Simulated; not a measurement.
# Ta2O7K2Sr, r2SCAN: a self-consistent calculation at fixed positions

Program: an electronic-structure code (development build), plane waves with its own PAW datasets. The cell is a slab in vacuum. It was generated, and needn't be a real material.

## Input

Lengths are in Å, energies in eV and positions fractional. Keys for the starting density, mixing and convergence are left out.

```yaml
crystal:
  lattice:
    - [4.079872, 0.0, 0.0]
    - [-0.049155, 3.84365, 0.0]
    - [0.0, 0.0, 18.821599]
  atoms:
    - { symbol: Ta, position: [0.527995, 0.595899, 0.166158] }
    - { symbol: Ta, position: [0.026962, 0.190442, 0.537752] }
    - { symbol: O, position: [0.985755, 0.160712, 0.427797] }
    - { symbol: O, position: [0.506364, 0.614917, 0.26436] }
    - { symbol: O, position: [0.522321, 0.57309, 0.043257] }
    - { symbol: O, position: [0.482118, 0.194147, 0.541963] }
    - { symbol: O, position: [0.986482, 0.678806, 0.539744] }
    - { symbol: O, position: [0.029971, 0.562392, 0.151737] }
    - { symbol: O, position: [0.506574, 0.088606, 0.157639] }
    - { symbol: K, position: [0.50264, 0.652363, 0.411192] }
    - { symbol: K, position: [0.013279, 0.113958, 0.278861] }
    - { symbol: Sr, position: [0.032936, 0.043144, 0.050048] }
kpoints:
  mp_grid: { grid: [5, 5, 1], shift: [0.0, 0.5, 0.0] }
magnetization:
  spin_polarized: false
scf:
  occupations: { method: fermi_dirac }
  lower_state_search: "off"
hamiltonian:
  pseudopotentials: { kind: paw }
  xc: r2scan
basis:
  ecutwfc: 500
```

## Result

- Free energy: -30522.4082 eV per cell, -2543.5340 eV per atom (its zero depends on the PAW datasets)
- Energy extrapolated to zero smearing: -30522.4082 eV per cell
- Valence electrons: 96
- k-points at the start of the run: 13
- Spin: not polarised

Electrons near each atom are the smooth valence density's integral over a sphere (radii in Å: Ta 1.40, O 0.95, K 1.40, Sr 1.40). The spheres may overlap, only waves up to 11 Å⁻¹ are summed, and the values aren't ionic charges.

| Atom | Electrons |
|---|---|
| Ta 1 | 11.91 |
| Ta 2 | 11.70 |
| O 3 | 5.58 |
| O 4 | 5.75 |
| O 5 | 5.59 |
| O 6 | 5.76 |
| O 7 | 5.84 |
| O 8 | 5.77 |
| O 9 | 5.88 |
| K 10 | 7.86 |
| K 11 | 7.86 |
| Sr 12 | 7.97 |

Long-wave Fourier components of the smooth valence density, as the integral over the cell of the density times exp(-iG·r), in electrons:

| h k l | d, Å | Re | Im |
|---|---|---|---|
| 0 0 1 | 18.822 | -10.7 | -41.4 |
| 0 0 2 | 9.411 | 16.8 | -24.7 |
| 0 0 3 | 6.274 | -24.4 | 0.29 |
| 0 0 4 | 4.705 | 7.93 | -8.80 |
| 1 0 0 | 4.080 | 0.32 | -1.14 |
| 1 0 1 | 3.987 | -10.6 | 9.59 |
| 1 0 -1 | 3.987 | -12.2 | -7.74 |
| 0 1 0 | 3.844 | -3.80 | -2.90 |
| 0 1 1 | 3.766 | 0.13 | 16.0 |
| 0 1 -1 | 3.766 | -10.5 | 4.12 |
| 0 0 5 | 3.764 | 2.59 | 8.69 |
| 1 0 2 | 3.743 | 10.4 | 0.99 |
| 1 0 -2 | 3.743 | 12.1 | -4.01 |
| 0 1 2 | 3.558 | 5.02 | -3.51 |

This state isn't known to be the ground state.
